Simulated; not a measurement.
# Cu5Sr, r2SCAN: a self-consistent calculation at fixed positions

Program: an electronic-structure code (development build), plane waves with its own PAW datasets. The cell is a known structure type with other elements put in, at an estimated volume. It was generated, and needn't be a real material.

## Input

Lengths are in Å, energies in eV and positions fractional. Keys for the starting density, mixing and convergence are left out.

```yaml
crystal:
  lattice:
    - [2.66044087, 4.60801567, 0.0]
    - [-2.66044087, 4.60801567, 0.0]
    - [0.0, 0.0, 4.34245339]
  atoms:
    - { symbol: Cu, position: [0.3333, 0.3334, 0.0] }
    - { symbol: Cu, position: [0.6666, 0.6667, 0.0] }
    - { symbol: Cu, position: [0.5, 0.5, 0.5] }
    - { symbol: Cu, position: [0.5, 0.0, 0.5] }
    - { symbol: Cu, position: [0.0, 0.5, 0.5] }
    - { symbol: Sr, position: [0.0, 0.0, 0.0] }
kpoints:
  mp_grid: { grid: [4, 4, 4], shift: [0.0, 0.0, 0.0] }
magnetization:
  spin_polarized: false
scf:
  occupations: { method: fermi_dirac }
  lower_state_search: "off"
hamiltonian:
  pseudopotentials: { kind: paw }
  xc: r2scan
basis:
  ecutwfc: 500
```

## Result

- Free energy: -36711.1211 eV per cell, -6118.5202 eV per atom (its zero depends on the PAW datasets)
- Energy extrapolated to zero smearing: -36711.0762 eV per cell
- Valence electrons: 105
- k-points at the start of the run: 21
- Spin: not polarised

Electrons near each atom are the smooth valence density's integral over a sphere (radii in Å: Cu 1.40, Sr 1.40). The spheres may overlap, only waves up to 11 Å⁻¹ are summed, and the values aren't ionic charges.

| Atom | Electrons |
|---|---|
| Cu 1 | 18.43 |
| Cu 2 | 18.43 |
| Cu 3 | 18.42 |
| Cu 4 | 18.41 |
| Cu 5 | 18.41 |
| Sr 6 | 8.04 |

Long-wave Fourier components of the smooth valence density, as its integral over the cell times exp(-iG·r), in electrons:

| h k l | d, Å | Re | Im |
|---|---|---|---|
| 0 1 0 | 4.608 | -26.9 | 0.01 |
| 1 0 0 | 4.608 | -26.9 | -0.01 |
| 1 1 0 | 4.608 | -26.9 | 0.00 |
| 0 0 1 | 4.343 | -10.0 | 0.00 |
| 0 1 1 | 3.160 | 4.92 | 0.00 |
| 0 1 -1 | 3.160 | 4.92 | 0.00 |
| 1 0 1 | 3.160 | 4.92 | 0.00 |
| 1 0 -1 | 3.160 | 4.92 | 0.00 |
| 1 1 1 | 3.160 | 4.93 | 0.00 |
| 1 1 -1 | 3.160 | 4.93 | 0.00 |
| 1 -1 0 | 2.660 | 17.7 | 0.02 |
| 1 2 0 | 2.660 | 17.7 | -0.01 |
| 2 1 0 | 2.660 | 17.7 | 0.01 |
| 0 2 0 | 2.304 | 28.3 | 0.01 |

This state isn't known to be the ground state.
